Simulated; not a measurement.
# Bi4I4S4Sb4Al4Be2, a composed functional: a self-consistent calculation at fixed positions

Program: an electronic-structure code (development build), plane waves with its own PAW datasets. The cell is a stack of two films. It was generated, and needn't be a real material.

## Input

Lengths are in Å, energies in eV and positions fractional. Keys for the starting density, mixing and convergence are left out.

```yaml
crystal:
  lattice:
    - [7.529884, -0.20621, 0.043447]
    - [0.112829, -4.134106, -0.011477]
    - [0.106377, 0.051356, 18.466207]
  atoms:
    - { symbol: Bi, position: [0.636536, 0.803272, 0.074186] }
    - { symbol: Bi, position: [0.878374, 0.304717, 0.378281] }
    - { symbol: Bi, position: [0.138026, 0.802166, 0.534189] }
    - { symbol: Bi, position: [0.377892, 0.313727, 0.229966] }
    - { symbol: I, position: [0.497136, 0.310332, 0.559526] }
    - { symbol: I, position: [0.026393, 0.818476, 0.256169] }
    - { symbol: I, position: [0.988124, 0.314216, 0.046006] }
    - { symbol: I, position: [0.525542, 0.815389, 0.351206] }
    - { symbol: S, position: [0.341831, 0.811814, 0.121401] }
    - { symbol: S, position: [0.178858, 0.319297, 0.424009] }
    - { symbol: S, position: [0.839724, 0.804593, 0.487138] }
    - { symbol: S, position: [0.680777, 0.309847, 0.185949] }
    - { symbol: Sb, position: [0.037103, 0.078923, 0.667788] }
    - { symbol: Sb, position: [0.040242, 0.580098, 0.842869] }
    - { symbol: Sb, position: [0.514135, 0.585883, 0.726297] }
    - { symbol: Sb, position: [0.507179, 0.07871, 0.899595] }
    - { symbol: Al, position: [0.41374, 0.080928, 0.669516] }
    - { symbol: Al, position: [0.423255, 0.576281, 0.842325] }
    - { symbol: Al, position: [0.136427, 0.591686, 0.726208] }
    - { symbol: Al, position: [0.12999, 0.07816, 0.901711] }
    - { symbol: Be, position: [0.776238, 0.081288, 0.784881] }
    - { symbol: Be, position: [0.77954, 0.586872, 0.959829] }
kpoints:
  mp_grid: { grid: [3, 4, 1], shift: [0.0, 0.0, 0.5] }
magnetization:
  spin_polarized: false
scf:
  occupations: { method: fermi_dirac }
  lower_state_search: "off"
hamiltonian:
  pseudopotentials: { kind: paw }
  xc: { exchange: r2scan, correlation: pbe }
basis:
  ecutwfc: 500
```

## Result

- Free energy: -111707.1542 eV per cell, -5077.5979 eV per atom (its zero depends on the PAW datasets)
- Energy extrapolated to zero smearing: -111707.0332 eV per cell
- Valence electrons: 228
- k-points at the start of the run: 7
- Spin: not polarised

Electrons near each atom are the smooth valence density's integral over a sphere (radii in Å: Bi 1.40, I 1.40, S 1.32, Sb 1.40, Al 1.40, Be 1.31). The spheres may overlap, only waves up to 11 Å⁻¹ are summed, and the values aren't ionic charges.

| Atom | Electrons |
|---|---|
| Bi 1 | 12.80 |
| Bi 2 | 12.63 |
| Bi 3 | 12.78 |
| Bi 4 | 12.65 |
| I 5 | 15.25 |
| I 6 | 15.11 |
| I 7 | 15.10 |
| I 8 | 15.11 |
| S 9 | 5.39 |
| S 10 | 5.36 |
| S 11 | 5.37 |
| S 12 | 5.36 |
| Sb 13 | 13.43 |
| Sb 14 | 13.59 |
| Sb 15 | 13.62 |
| Sb 16 | 13.36 |
| Al 17 | 2.53 |
| Al 18 | 2.69 |
| Al 19 | 2.62 |
| Al 20 | 2.16 |
| Be 21 | 1.25 |
| Be 22 | 1.48 |

Long-wave Fourier components of the smooth valence density, as its integral over the cell times exp(-iG·r), in electrons:

| h k l | d, Å | Re | Im |
|---|---|---|---|
| 0 0 1 | 18.465 | -9.71 | -9.57 |
| 0 0 2 | 9.232 | -8.31 | -0.20 |
| 1 0 0 | 7.521 | -1.34 | -6.42 |
| 1 0 1 | 6.994 | 8.39 | 8.69 |
| 1 0 -1 | 6.937 | -10.9 | 11.3 |
| 0 0 3 | 6.155 | 3.31 | 3.93 |
| 1 0 2 | 5.865 | -1.06 | 12.7 |
| 1 0 -2 | 5.798 | 12.1 | 6.98 |
| 1 0 3 | 4.791 | 28.7 | 7.70 |
| 1 0 -3 | 4.736 | -19.3 | 21.4 |
| 0 0 4 | 4.616 | -4.30 | -21.3 |
| 0 1 0 | 4.129 | -0.06 | 0.95 |
| 0 1 -1 | 4.035 | -6.36 | 5.19 |
| 0 1 1 | 4.025 | 0.80 | -7.26 |

This state isn't known to be the ground state.
